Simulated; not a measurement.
# Zn2Sb4Sn, a composed functional: a self-consistent calculation at fixed positions

Program: an electronic-structure code (development build), plane waves with its own PAW datasets. The cell is a known structure type with other elements put in, at an estimated volume. It was generated, and needn't be a real material.

## Input

Lengths are in Å, energies in eV and positions fractional. Keys for the starting density, mixing and convergence are left out.

```yaml
crystal:
  lattice:
    - [0.0, 5.717407, 0.0]
    - [5.717407, 0.0, 0.0]
    - [2.858704, 2.858704, -5.718892]
  atoms:
    - { symbol: Zn, position: [0.5, 0.5, 0.0] }
    - { symbol: Zn, position: [0.25, 0.75, 0.5] }
    - { symbol: Sb, position: [0.876, 0.3123, 0.7792] }
    - { symbol: Sb, position: [0.6877, 0.6552, 0.2208] }
    - { symbol: Sb, position: [0.3448, 0.9085, 0.7792] }
    - { symbol: Sb, position: [0.0915, 0.124, 0.2208] }
    - { symbol: Sn, position: [0.75, 0.25, 0.5] }
kpoints:
  mp_grid: { grid: [4, 4, 3], shift: [0.5, 0.5, 0.0] }
magnetization:
  spin_polarized: false
scf:
  occupations: { method: methfessel_paxton, width: 0.0216 }
  lower_state_search: "off"
hamiltonian:
  pseudopotentials: { kind: paw }
  xc:
    exchange: { pbe: { weight: 1.0, kappa: 0.891, mu: 0.2753 } }
    correlation: pbesol
basis:
  ecutwfc: 420
```

## Result

- Free energy: -38954.3032 eV per cell, -5564.9005 eV per atom (its zero depends on the PAW datasets)
- Energy extrapolated to zero smearing: -38954.3033 eV per cell
- Valence electrons: 98
- k-points at the start of the run: 24
- Spin: not polarised

Electrons near each atom are the smooth valence density's integral over a sphere (radii in Å: Zn 1.40, Sb 1.40, Sn 1.40). The spheres may overlap, only waves up to 11 Å⁻¹ are summed, and the values aren't ionic charges.

| Atom | Electrons |
|---|---|
| Zn 1 | 11.41 |
| Zn 2 | 11.26 |
| Sb 3 | 13.25 |
| Sb 4 | 13.25 |
| Sb 5 | 13.25 |
| Sb 6 | 13.25 |
| Sn 7 | 12.89 |

Long-wave Fourier components of the smooth valence density, as its integral over the cell times exp(-iG·r), in electrons:

| h k l | d, Å | Re | Im |
|---|---|---|---|
| 0 0 1 | 5.719 | -2.49 | 0.00 |
| 0 1 0 | 5.114 | -2.99 | -3.94 |
| 1 0 0 | 5.114 | -3.00 | 3.93 |
| 0 1 1 | 5.114 | -3.00 | 3.93 |
| 1 0 1 | 5.114 | -3.00 | -3.93 |
| 1 1 1 | 4.043 | -8.78 | 0.00 |
| 1 -1 0 | 4.043 | -8.78 | 0.00 |
| 1 1 0 | 3.301 | 26.8 | -35.8 |
| 1 -1 1 | 3.301 | 26.8 | -35.8 |
| 1 -1 -1 | 3.301 | 26.8 | 35.8 |
| 1 1 2 | 3.301 | 26.8 | 35.8 |
| 0 1 -1 | 3.172 | -12.3 | -3.36 |
| 1 0 -1 | 3.172 | -12.3 | 3.36 |
| 0 1 2 | 3.172 | -12.3 | 3.36 |

This state isn't known to be the ground state.
